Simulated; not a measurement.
# N2H12B2, r2SCAN: a self-consistent calculation at fixed positions

Program: an electronic-structure code (development build), plane waves with its own PAW datasets. The cell matches entry 4116439 of the Crystallography Open Database, at 0.972 times its volume per atom.

## Input

Lengths are in Å, energies in eV and positions fractional. Keys for the starting density, mixing and convergence are left out.

```yaml
crystal:
  lattice:
    - [5.34453, 0.0, 0.0]
    - [0.0, 4.841282, 0.0]
    - [0.0, 0.0, 4.939356]
  atoms:
    - { symbol: "N", position: [0.0, 0.235, 0.314] }
    - { symbol: "N", position: [0.5, 0.765, 0.814] }
    - { symbol: H, position: [0.0, 0.453, 0.341] }
    - { symbol: H, position: [0.5, 0.547, 0.841] }
    - { symbol: H, position: [0.14, 0.148, 0.397] }
    - { symbol: H, position: [0.36, 0.852, 0.897] }
    - { symbol: H, position: [0.86, 0.148, 0.397] }
    - { symbol: H, position: [0.64, 0.852, 0.897] }
    - { symbol: B, position: [0.0, 0.185, 0.0] }
    - { symbol: B, position: [0.5, 0.815, 0.5] }
    - { symbol: H, position: [0.0, 0.957, 0.94] }
    - { symbol: H, position: [0.5, 0.043, 0.44] }
    - { symbol: H, position: [0.185, 0.264, 0.9] }
    - { symbol: H, position: [0.315, 0.736, 0.4] }
    - { symbol: H, position: [0.815, 0.264, 0.9] }
    - { symbol: H, position: [0.685, 0.736, 0.4] }
kpoints:
  mp_grid: { grid: [4, 4, 4], shift: [0.5, 0.5, 0.0] }
magnetization:
  spin_polarized: false
scf:
  occupations: { method: methfessel_paxton, width: 0.2438 }
  lower_state_search: "off"
hamiltonian:
  pseudopotentials: { kind: paw }
  xc: r2scan
basis:
  ecutwfc: 500
```

## Result

- Free energy: -1277.6278 eV per cell, -79.8517 eV per atom (its zero depends on the PAW datasets)
- Energy extrapolated to zero smearing: -1277.6278 eV per cell
- Valence electrons: 28
- k-points at the start of the run: 12
- Spin: not polarised

Electrons near each atom are the smooth valence density's integral over a sphere (radii in Å: N 1.02, H 0.66, B 1.15). The spheres may overlap, only waves up to 11 Å⁻¹ are summed, and the values aren't ionic charges.

| Atom | Electrons |
|---|---|
| N 1 | 5.72 |
| N 2 | 5.72 |
| H 3 | 0.86 |
| H 4 | 0.86 |
| H 5 | 1.09 |
| H 6 | 1.09 |
| H 7 | 1.09 |
| H 8 | 1.09 |
| B 9 | 3.92 |
| B 10 | 3.92 |
| H 11 | 0.85 |
| H 12 | 0.85 |
| H 13 | 0.83 |
| H 14 | 0.83 |
| H 15 | 0.83 |
| H 16 | 0.83 |

Long-wave Fourier components of the smooth valence density, as its integral over the cell times exp(-iG·r), in electrons:

| h k l | d, Å | Re | Im |
|---|---|---|---|
| 0 1 0 | 4.841 | 4.38 | 0.00 |
| 1 0 1 | 3.627 | 1.22 | -7.63 |
| 1 0 -1 | 3.627 | 1.22 | 7.63 |
| 1 1 0 | 3.588 | 0.00 | -13.5 |
| 1 -1 0 | 3.588 | 0.00 | 13.5 |
| 0 1 1 | 3.458 | -6.64 | -0.55 |
| 0 1 -1 | 3.458 | 6.64 | -0.55 |
| 1 1 1 | 2.903 | 1.96 | 0.14 |
| 1 1 -1 | 2.903 | 1.96 | -0.14 |
| 1 -1 1 | 2.903 | 1.96 | 0.14 |
| 1 -1 -1 | 2.903 | 1.96 | -0.14 |
| 2 0 0 | 2.672 | 8.71 | 0.00 |
| 0 0 2 | 2.470 | 0.05 | 10.3 |
| 0 2 0 | 2.421 | -7.98 | 0.00 |

This state isn't known to be the ground state.
